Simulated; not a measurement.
# Ni6P6Tm3, a composed functional: a self-consistent calculation at fixed positions

Program: an electronic-structure code (development build), plane waves with its own PAW datasets. The cell is a slab in vacuum. It was generated, and needn't be a real material.

## Input

Lengths are in Å, energies in eV and positions fractional. Keys for the starting density, mixing and convergence are left out.

```yaml
crystal:
  lattice:
    - [3.795921, 0.0, 0.0]
    - [1.753512, 7.423092, 0.0]
    - [0.0, 0.0, 15.452334]
  atoms:
    - { symbol: Ni, position: [0.90568, 0.210354, 0.12403] }
    - { symbol: Ni, position: [0.078868, 0.781819, 0.277845] }
    - { symbol: Ni, position: [0.242856, 0.453923, 0.429753] }
    - { symbol: Ni, position: [0.336976, 0.381489, 0.042178] }
    - { symbol: Ni, position: [0.554758, 0.011745, 0.20542] }
    - { symbol: Ni, position: [0.666715, 0.666098, 0.361235] }
    - { symbol: P, position: [0.433063, 0.102356, 0.060479] }
    - { symbol: P, position: [0.60579, 0.755553, 0.22863] }
    - { symbol: P, position: [0.862386, 0.334154, 0.375161] }
    - { symbol: P, position: [0.74541, 0.511406, 0.09233] }
    - { symbol: P, position: [0.920408, 0.119173, 0.279582] }
    - { symbol: P, position: [0.09205, 0.732949, 0.426059] }
    - { symbol: Tm, position: [0.099765, 0.80995, 0.081501] }
    - { symbol: Tm, position: [0.244737, 0.445186, 0.24306] }
    - { symbol: Tm, position: [0.480799, 0.056871, 0.402806] }
kpoints:
  mp_grid: { grid: [5, 3, 1], shift: [0.0, 0.5, 0.0] }
magnetization:
  spin_polarized: false
scf:
  occupations: { method: gaussian, width: 0.0195 }
  lower_state_search: "off"
hamiltonian:
  pseudopotentials: { kind: paw }
  xc:
    exchange: { pbe: { weight: 1.0, kappa: 0.611, mu: 0.1718 } }
    correlation: pbesol
basis:
  ecutwfc: 420
```

## Result

- Free energy: -78009.1804 eV per cell, -5200.6120 eV per atom (its zero depends on the PAW datasets)
- Energy extrapolated to zero smearing: -78009.1728 eV per cell
- Valence electrons: 207
- k-points at the start of the run: 8
- Spin: not polarised

Electrons near each atom are the smooth valence density's integral over a sphere (radii in Å: Ni 1.38, P 1.39, Tm 1.40). The spheres may overlap, only waves up to 11 Å⁻¹ are summed, and the values aren't ionic charges.

| Atom | Electrons |
|---|---|
| Ni 1 | 18.03 |
| Ni 2 | 18.62 |
| Ni 3 | 18.11 |
| Ni 4 | 17.98 |
| Ni 5 | 18.44 |
| Ni 6 | 18.40 |
| P 7 | 4.91 |
| P 8 | 5.90 |
| P 9 | 5.14 |
| P 10 | 4.74 |
| P 11 | 5.09 |
| P 12 | 5.10 |
| Tm 13 | 20.95 |
| Tm 14 | 21.06 |
| Tm 15 | 21.01 |

Long-wave Fourier components of the smooth valence density, as its integral over the cell times exp(-iG·r), in electrons:

| h k l | d, Å | Re | Im |
|---|---|---|---|
| 0 0 1 | 15.452 | 6.83 | -139 |
| 0 0 2 | 7.726 | -11.4 | 2.32 |
| 0 1 0 | 7.423 | -5.46 | 2.04 |
| 0 1 1 | 6.691 | 13.9 | -12.1 |
| 0 1 -1 | 6.691 | -1.92 | -9.10 |
| 0 1 2 | 5.353 | -24.2 | -28.4 |
| 0 1 -2 | 5.353 | 6.04 | -3.13 |
| 0 0 3 | 5.151 | 12.7 | -48.1 |
| 0 1 3 | 4.232 | -27.4 | 18.1 |
| 0 1 -3 | 4.232 | -2.54 | 18.5 |
| 0 0 4 | 3.863 | -12.2 | -3.88 |
| 0 2 0 | 3.712 | 5.38 | 14.6 |
| 1 0 0 | 3.694 | -3.99 | -33.4 |
| 1 1 0 | 3.660 | -16.7 | 48.2 |

This state isn't known to be the ground state.
